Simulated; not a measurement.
# AuAsSn, r2SCANh: a self-consistent calculation at fixed positions

Program: an electronic-structure code (development build), plane waves with its own PAW datasets. The cell is a known structure type with other elements put in, then strained and with its atoms displaced. It was generated, and needn't be a real material.

## Input

Lengths are in Å, energies in eV and positions fractional. Keys for the starting density, mixing and convergence are left out.

```yaml
crystal:
  lattice:
    - [0.039948, 3.12917, 3.092241]
    - [3.253344, -0.064677, 3.196866]
    - [3.160326, 3.140776, 0.028341]
  atoms:
    - { symbol: Au, position: [0.218185, 0.276505, 0.251527] }
    - { symbol: As, position: [0.513888, 0.470136, 0.483729] }
    - { symbol: Sn, position: [0.018043, 0.963006, 0.984341] }
kpoints:
  mp_grid: { grid: [3, 3, 3], shift: [0, 0, 0] }
magnetization:
  spin_polarized: false
scf:
  occupations: { method: fermi_dirac }
hamiltonian:
  pseudopotentials: { kind: paw }
  xc: r2scanh
basis:
  ecutwfc: 500
```

## Result

The hybrid ran on the mesh above. Its free energy and density were then corrected to a 5×5×5 mesh, by adding the change that an r2SCAN run showed between the two meshes.

- Free energy: -24064.4053 eV per cell, -8021.4684 eV per atom (its zero depends on the PAW datasets)
- Valence electrons: 48
- k-points at the start of the run: 14
- Spin: not polarised

Electrons near each atom are the smooth valence density's integral over a sphere (radii in Å: Au 1.40, As 1.40, Sn 1.40). The spheres may overlap, only waves up to 11 Å⁻¹ are summed, and the values aren't ionic charges.

| Atom | Electrons |
|---|---|
| Au 1 | 18.13 |
| As 2 | 14.04 |
| Sn 3 | 12.31 |

Long-wave Fourier components of the smooth valence density, as its integral over the cell times exp(-iG·r), in electrons:

| h k l | d, Å | Re | Im |
|---|---|---|---|
| 0 1 0 | 3.751 | -4.14 | -13.5 |
| 1 1 1 | 3.651 | -2.14 | 13.4 |
| 0 0 1 | 3.608 | -1.94 | -13.7 |
| 1 0 0 | 3.589 | 0.81 | -13.3 |
| 0 1 1 | 3.184 | 5.94 | 7.90 |
| 1 0 1 | 3.166 | 6.84 | -2.28 |
| 1 1 0 | 3.128 | 6.49 | 1.62 |
| 1 2 1 | 2.280 | 21.5 | 4.48 |
| 1 -1 0 | 2.263 | 21.4 | -1.14 |
| 0 1 -1 | 2.252 | 22.3 | 0.15 |
| 1 1 2 | 2.228 | 21.6 | 4.33 |
| 2 1 1 | 2.199 | 21.6 | 3.35 |
| 1 0 -1 | 2.186 | 21.3 | -0.98 |
| 0 2 1 | 1.952 | 0.40 | 5.81 |

This state isn't known to be the ground state.
